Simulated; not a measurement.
# Tb4Hg2, LDA: a self-consistent calculation at fixed positions

Program: an electronic-structure code (development build), plane waves with its own PAW datasets. The cell is a known structure type with other elements put in, at an estimated volume. It was generated, and needn't be a real material.

## Input

Lengths are in Å, energies in eV and positions fractional. Keys for the starting density, mixing and convergence are left out.

```yaml
crystal:
  lattice:
    - [5.227751, 0.0, 0.0]
    - [-2.613876, 4.527369, 0.0]
    - [0.0, 0.0, 6.522753]
  atoms:
    - { symbol: Tb, position: [0.0, 0.0, 0.0] }
    - { symbol: Tb, position: [0.0, 0.0, 0.5] }
    - { symbol: Hg, position: [0.3333, 0.6667, 0.25] }
    - { symbol: Hg, position: [0.6666, 0.3333, 0.75] }
    - { symbol: Tb, position: [0.3333, 0.6667, 0.75] }
    - { symbol: Tb, position: [0.6666, 0.3333, 0.25] }
kpoints:
  mp_grid: { grid: [4, 4, 3], shift: [0.0, 0.0, 0.5] }
magnetization:
  spin_polarized: false
scf:
  occupations: { method: gaussian, width: 0.1126 }
  lower_state_search: "off"
hamiltonian:
  pseudopotentials: { kind: paw }
  xc: lda
basis:
  ecutwfc: 420
```

## Result

- Free energy: -65962.6463 eV per cell, -10993.7744 eV per atom (its zero depends on the PAW datasets)
- Energy extrapolated to zero smearing: -65962.1405 eV per cell
- Valence electrons: 116
- k-points at the start of the run: 14
- Spin: not polarised

Electrons near each atom are the smooth valence density's integral over a sphere (radii in Å: Tb 1.40, Hg 1.40). The spheres may overlap, only waves up to 11 Å⁻¹ are summed, and the values aren't ionic charges.

| Atom | Electrons |
|---|---|
| Tb 1 | 16.94 |
| Tb 2 | 16.94 |
| Hg 3 | 18.73 |
| Hg 4 | 18.73 |
| Tb 5 | 16.94 |
| Tb 6 | 16.94 |

Long-wave Fourier components of the smooth valence density, as its integral over the cell times exp(-iG·r), in electrons:

| h k l | d, Å | Re | Im |
|---|---|---|---|
| 0 1 0 | 4.527 | -1.22 | 0.00 |
| 1 -1 0 | 4.527 | -1.24 | -0.01 |
| 1 0 0 | 4.527 | -1.24 | -0.01 |
| 0 1 1 | 3.719 | 1.98 | 0.00 |
| 0 1 -1 | 3.719 | -1.98 | 0.00 |
| 1 0 1 | 3.719 | -1.98 | 0.00 |
| 1 0 -1 | 3.719 | 1.98 | 0.00 |
| 1 -1 1 | 3.719 | 1.98 | 0.00 |
| 1 -1 -1 | 3.719 | -1.98 | 0.00 |
| 0 0 2 | 3.261 | -26.8 | 0.00 |
| 0 1 2 | 2.646 | 42.5 | 0.00 |
| 0 1 -2 | 2.646 | 42.5 | 0.00 |
| 1 0 2 | 2.646 | 42.6 | 0.01 |
| 1 0 -2 | 2.646 | 42.6 | 0.01 |

This state isn't known to be the ground state.
